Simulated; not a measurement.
# Pr4Si4Mg2, r2SCAN +U: a self-consistent calculation at fixed positions

Program: an electronic-structure code (development build), plane waves with its own PAW datasets. The cell is a known structure type with other elements put in, at an estimated volume. It was generated, and needn't be a real material.

## Input

Lengths are in Å, energies in eV and positions fractional. Keys for the starting density, mixing and convergence are left out.

```yaml
crystal:
  lattice:
    - [7.35396084, 0.0, 0.0]
    - [0.0, 7.35396084, 0.0]
    - [0.0, 0.0, 4.33131212]
  atoms:
    - { symbol: Pr, position: [0.17829, 0.67829, 0.5], spin: 2.0 }
    - { symbol: Pr, position: [0.32171, 0.17829, 0.5], spin: -2.0 }
    - { symbol: Pr, position: [0.82171, 0.32171, 0.5], spin: 2.0 }
    - { symbol: Pr, position: [0.67829, 0.82171, 0.5], spin: -2.0 }
    - { symbol: Si, position: [0.37965, 0.87966, 0.0] }
    - { symbol: Si, position: [0.12034, 0.37965, 0.0] }
    - { symbol: Si, position: [0.62035, 0.12034, 0.0] }
    - { symbol: Si, position: [0.87966, 0.62035, 0.0] }
    - { symbol: Mg, position: [0.0, 0.0, 0.0] }
    - { symbol: Mg, position: [0.5, 0.5, 0.0] }
kpoints:
  mp_grid: { grid: [3, 3, 4], shift: [0.0, 0.0, 0.5] }
magnetization:
  spin_polarized: true
scf:
  occupations: { method: fermi_dirac }
hamiltonian:
  pseudopotentials: { kind: paw }
  xc: r2scan
  hubbard: { projectors: atomic, sites: [{ species: Pr, l: f, u_eff: 5.32 }] }
basis:
  ecutwfc: 500
```

## Result

- Free energy: -34208.9868 eV per cell, -3420.8987 eV per atom (its zero depends on the PAW datasets)
- Energy extrapolated to zero smearing: -34208.9249 eV per cell
- Valence electrons: 88
- k-points at the start of the run: 8
- Spin: collinear
- Total spin moment of the cell: about 0.0 μB

Electrons near each atom are the smooth valence density's integral over a sphere (radii in Å: Pr 1.40, Si 1.40, Mg 1.40). The spheres may overlap, only waves up to 11 Å⁻¹ are summed, and the values aren't ionic charges. The spin moments are the program's own, from other spheres that don't overlap.

| Atom | Electrons | Spin moment, μB |
|---|---|---|
| Pr 1 | 10.40 | 2.04 |
| Pr 2 | 10.40 | -2.04 |
| Pr 3 | 10.40 | 2.04 |
| Pr 4 | 10.40 | -2.04 |
| Si 5 | 3.37 | 0.01 |
| Si 6 | 3.37 | -0.01 |
| Si 7 | 3.37 | 0.01 |
| Si 8 | 3.37 | -0.01 |
| Mg 9 | 8.91 | 0.00 |
| Mg 10 | 8.91 | 0.00 |

Long-wave Fourier components of the smooth valence density, as its integral over the cell times exp(-iG·r), in electrons:

| h k l | d, Å | Re | Im |
|---|---|---|---|
| 1 1 0 | 5.200 | 4.38 | 0.00 |
| 1 -1 0 | 5.200 | 4.38 | 0.00 |
| 0 0 1 | 4.331 | -8.00 | 0.00 |
| 0 2 0 | 3.677 | -1.82 | 0.00 |
| 2 0 0 | 3.677 | -1.82 | 0.00 |
| 1 1 1 | 3.328 | 16.6 | 0.00 |
| 1 1 -1 | 3.328 | 16.6 | 0.00 |
| 1 -1 1 | 3.328 | 16.6 | 0.00 |
| 1 -1 -1 | 3.328 | 16.6 | 0.00 |
| 1 2 0 | 3.289 | -13.7 | 0.00 |
| 1 -2 0 | 3.289 | 13.7 | 0.00 |
| 2 1 0 | 3.289 | 13.7 | 0.00 |
| 2 -1 0 | 3.289 | -13.7 | 0.00 |
| 0 2 1 | 2.803 | 26.2 | 0.00 |

This state isn't known to be the ground state. An open f shell has many self-consistent states, and a run often ends in a higher one.
